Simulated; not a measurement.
# OsF2, PBEsol: a self-consistent calculation at fixed positions

Program: an electronic-structure code (development build), plane waves with its own PAW datasets. The cell is a known structure type with other elements put in, then strained and with its atoms displaced. It was generated, and needn't be a real material.

## Input

Lengths are in Å, energies in eV and positions fractional. Keys for the starting density, mixing and convergence are left out.

```yaml
crystal:
  lattice:
    - [-0.077652, 2.522367, 2.530195]
    - [2.559014, -0.077388, 2.529931]
    - [2.505004, 2.468092, -0.023377]
  atoms:
    - { symbol: Os, position: [0.990487, 0.952159, 0.074508] }
    - { symbol: F, position: [0.183134, 0.200742, 0.323866] }
    - { symbol: F, position: [0.706453, 0.79109, 0.765434] }
kpoints:
  mp_grid: { grid: [6, 6, 6], shift: [0.0, 0.5, 0.0] }
magnetization:
  spin_polarized: false
scf:
  occupations: { method: fermi_dirac }
  lower_state_search: "off"
hamiltonian:
  pseudopotentials: { kind: paw }
  xc: pbesol
basis:
  ecutwfc: 420
```

## Result

- Free energy: -12845.4429 eV per cell, -4281.8143 eV per atom (its zero depends on the PAW datasets)
- Energy extrapolated to zero smearing: -12845.4040 eV per cell
- Valence electrons: 30
- k-points at the start of the run: 108
- Spin: not polarised

Electrons near each atom are the smooth valence density's integral over a sphere (radii in Å: Os 1.40, F 0.96). The spheres may overlap, only waves up to 11 Å⁻¹ are summed, and the values aren't ionic charges.

| Atom | Electrons |
|---|---|
| Os 1 | 14.85 |
| F 2 | 6.74 |
| F 3 | 6.74 |

Long-wave Fourier components of the smooth valence density, as its integral over the cell times exp(-iG·r), in electrons:

| h k l | d, Å | Re | Im |
|---|---|---|---|
| 1 0 0 | 2.993 | 9.73 | 0.80 |
| 0 1 0 | 2.993 | 11.5 | 2.73 |
| 0 0 1 | 2.910 | 6.04 | -3.46 |
| 1 1 1 | 2.874 | 6.88 | -1.13 |
| 0 1 1 | 2.568 | -1.77 | 1.13 |
| 1 1 0 | 2.542 | -1.32 | -0.62 |
| 1 0 1 | 2.531 | -2.69 | -3.62 |
| 1 -1 0 | 1.851 | 10.9 | 1.18 |
| 1 0 -1 | 1.815 | 9.25 | 6.16 |
| 0 1 -1 | 1.802 | 8.90 | 4.76 |
| 1 2 1 | 1.798 | 10.3 | 1.54 |
| 2 1 1 | 1.785 | 10.2 | 2.63 |
| 1 1 2 | 1.758 | 10.1 | -3.50 |
| 1 -1 -1 | 1.570 | 3.08 | 0.77 |

This state isn't known to be the ground state.
